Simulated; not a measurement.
# CuCl2Ca2O2, PBE: a self-consistent calculation at fixed positions

Program: an electronic-structure code (development build), plane waves with its own PAW datasets. The cell matches entry 1550295 of the Crystallography Open Database, at 1.025 times its volume per atom.

## Input

Lengths are in Å, energies in eV and positions fractional. Keys for the starting density, mixing and convergence are left out.

```yaml
crystal:
  lattice:
    - [0.0, 3.900423, 0.0]
    - [3.900423, 0.0, 0.0]
    - [1.950211, 1.950211, -7.579052]
  atoms:
    - { symbol: Cu, position: [0.5, 0.5, 0.0] }
    - { symbol: Cl, position: [0.31738, 0.31738, 0.36524] }
    - { symbol: Cl, position: [0.68262, 0.68262, 0.63476] }
    - { symbol: Ca, position: [0.10434, 0.10434, 0.79132] }
    - { symbol: Ca, position: [0.89566, 0.89566, 0.20868] }
    - { symbol: O, position: [0.5, 0.0, 0.0] }
    - { symbol: O, position: [0.0, 0.5, 0.0] }
kpoints:
  mp_grid: { grid: [5, 5, 3], shift: [0.0, 0.0, 0.5] }
magnetization:
  spin_polarized: false
scf:
  occupations: { method: fermi_dirac }
  lower_state_search: "off"
hamiltonian:
  pseudopotentials: { kind: paw }
  xc: pbe
basis:
  ecutwfc: 420
```

## Result

- Free energy: -13562.0448 eV per cell, -1937.4350 eV per atom (its zero depends on the PAW datasets)
- Energy extrapolated to zero smearing: -13562.0350 eV per cell
- Valence electrons: 65
- k-points at the start of the run: 24
- Spin: not polarised

Electrons near each atom are the smooth valence density's integral over a sphere (radii in Å: Cu 1.40, Cl 1.28, Ca 1.40, O 0.95). The spheres may overlap, only waves up to 11 Å⁻¹ are summed, and the values aren't ionic charges.

| Atom | Electrons |
|---|---|
| Cu 1 | 19.16 |
| Cl 2 | 6.24 |
| Cl 3 | 6.24 |
| Ca 4 | 8.44 |
| Ca 5 | 8.44 |
| O 6 | 5.68 |
| O 7 | 5.68 |

Long-wave Fourier components of the smooth valence density, as its integral over the cell times exp(-iG·r), in electrons:

| h k l | d, Å | Re | Im |
|---|---|---|---|
| 0 0 1 | 7.579 | 25.8 | 0.00 |
| 0 0 2 | 3.789 | 13.4 | 0.00 |
| 0 1 0 | 3.777 | -9.06 | 0.00 |
| 0 1 1 | 3.777 | -9.06 | 0.00 |
| 1 0 0 | 3.777 | -9.06 | 0.00 |
| 1 0 1 | 3.777 | -9.06 | 0.00 |
| 0 1 2 | 3.087 | -11.9 | 0.00 |
| 0 1 -1 | 3.087 | -11.9 | 0.00 |
| 1 0 2 | 3.087 | -11.9 | 0.00 |
| 1 0 -1 | 3.087 | -11.9 | 0.00 |
| 1 1 1 | 2.758 | 22.0 | 0.00 |
| 1 -1 0 | 2.758 | 22.0 | 0.00 |
| 1 1 0 | 2.592 | 4.28 | 0.00 |
| 1 1 2 | 2.592 | 4.28 | 0.00 |

This state isn't known to be the ground state.
